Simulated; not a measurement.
# Mn2ScCa5N6O, LDA: a self-consistent calculation at fixed positions

Program: an electronic-structure code (development build), plane waves with its own PAW datasets. The cell is a crystal's, with a point defect. It was generated, and needn't be a real material.

## Input

Lengths are in Å, energies in eV and positions fractional. Keys for the starting density, mixing and convergence are left out.

```yaml
crystal:
  lattice:
    - [4.4071, 2.563579, 2.983634]
    - [-4.609474, 2.712066, 3.152871]
    - [0.027406, -5.330441, 3.114161]
  atoms:
    - { symbol: Mn, position: [0.376346, 0.372728, 0.387884] }
    - { symbol: Mn, position: [0.653285, 0.617786, 0.621406] }
    - { symbol: Sc, position: [0.227484, 0.353949, 0.885419] }
    - { symbol: Ca, position: [0.904657, 0.188877, 0.36023] }
    - { symbol: Ca, position: [0.350124, 0.887515, 0.198286] }
    - { symbol: Ca, position: [0.79656, 0.648978, 0.123506] }
    - { symbol: Ca, position: [0.108147, 0.774593, 0.624213] }
    - { symbol: Ca, position: [0.652759, 0.088681, 0.774746] }
    - { symbol: "N", position: [0.513453, 0.265495, 0.144576] }
    - { symbol: "N", position: [0.175174, 0.546668, 0.277529] }
    - { symbol: "N", position: [0.295969, 0.139675, 0.525262] }
    - { symbol: "N", position: [0.431548, 0.723584, 0.850875] }
    - { symbol: "N", position: [0.841065, 0.444515, 0.739351] }
    - { symbol: "N", position: [0.70497, 0.853074, 0.456548] }
    - { symbol: O, position: [0.02478, 0.007006, 0.986385] }
kpoints:
  mp_grid: { grid: [3, 3, 3], shift: [0.5, 0.0, 0.5] }
magnetization:
  spin_polarized: false
scf:
  occupations: { method: gaussian, width: 0.0106 }
  lower_state_search: "off"
hamiltonian:
  pseudopotentials: { kind: paw }
  xc: lda
basis:
  ecutwfc: 420
```

## Result

- Free energy: -21446.8677 eV per cell, -1429.7912 eV per atom (its zero depends on the PAW datasets)
- Energy extrapolated to zero smearing: -21446.8674 eV per cell
- Valence electrons: 127
- k-points at the start of the run: 14
- Spin: not polarised

Electrons near each atom are the smooth valence density's integral over a sphere (radii in Å: Mn 1.40, Sc 1.40, Ca 1.40, N 1.02, O 0.95). The spheres may overlap, only waves up to 11 Å⁻¹ are summed, and the values aren't ionic charges.

| Atom | Electrons |
|---|---|
| Mn 1 | 15.67 |
| Mn 2 | 15.34 |
| Sc 3 | 9.37 |
| Ca 4 | 8.55 |
| Ca 5 | 8.69 |
| Ca 6 | 8.54 |
| Ca 7 | 8.65 |
| Ca 8 | 8.62 |
| N 9 | 4.71 |
| N 10 | 4.77 |
| N 11 | 4.78 |
| N 12 | 4.65 |
| N 13 | 4.78 |
| N 14 | 4.77 |
| O 15 | 5.51 |

Long-wave Fourier components of the smooth valence density, as its integral over the cell times exp(-iG·r), in electrons:

| h k l | d, Å | Re | Im |
|---|---|---|---|
| 0 1 0 | 6.112 | -10.6 | 0.03 |
| 0 0 1 | 6.072 | -13.3 | 0.75 |
| 1 0 0 | 5.822 | -11.2 | -2.66 |
| 0 1 -1 | 4.642 | 15.0 | 1.12 |
| 1 0 -1 | 4.510 | 18.0 | -3.97 |
| 1 -1 0 | 4.504 | 18.4 | -1.46 |
| 0 1 1 | 4.037 | -0.67 | -1.68 |
| 1 1 0 | 3.976 | -4.82 | 1.79 |
| 1 0 1 | 3.950 | -4.56 | -2.55 |
| 1 1 -1 | 3.641 | -7.70 | -1.61 |
| 1 -1 1 | 3.618 | -9.46 | -0.23 |
| 1 -1 -1 | 3.617 | -9.21 | 2.61 |
| 1 1 1 | 3.082 | 6.12 | -2.37 |
| 0 2 0 | 3.056 | -6.96 | -1.66 |

This state isn't known to be the ground state.
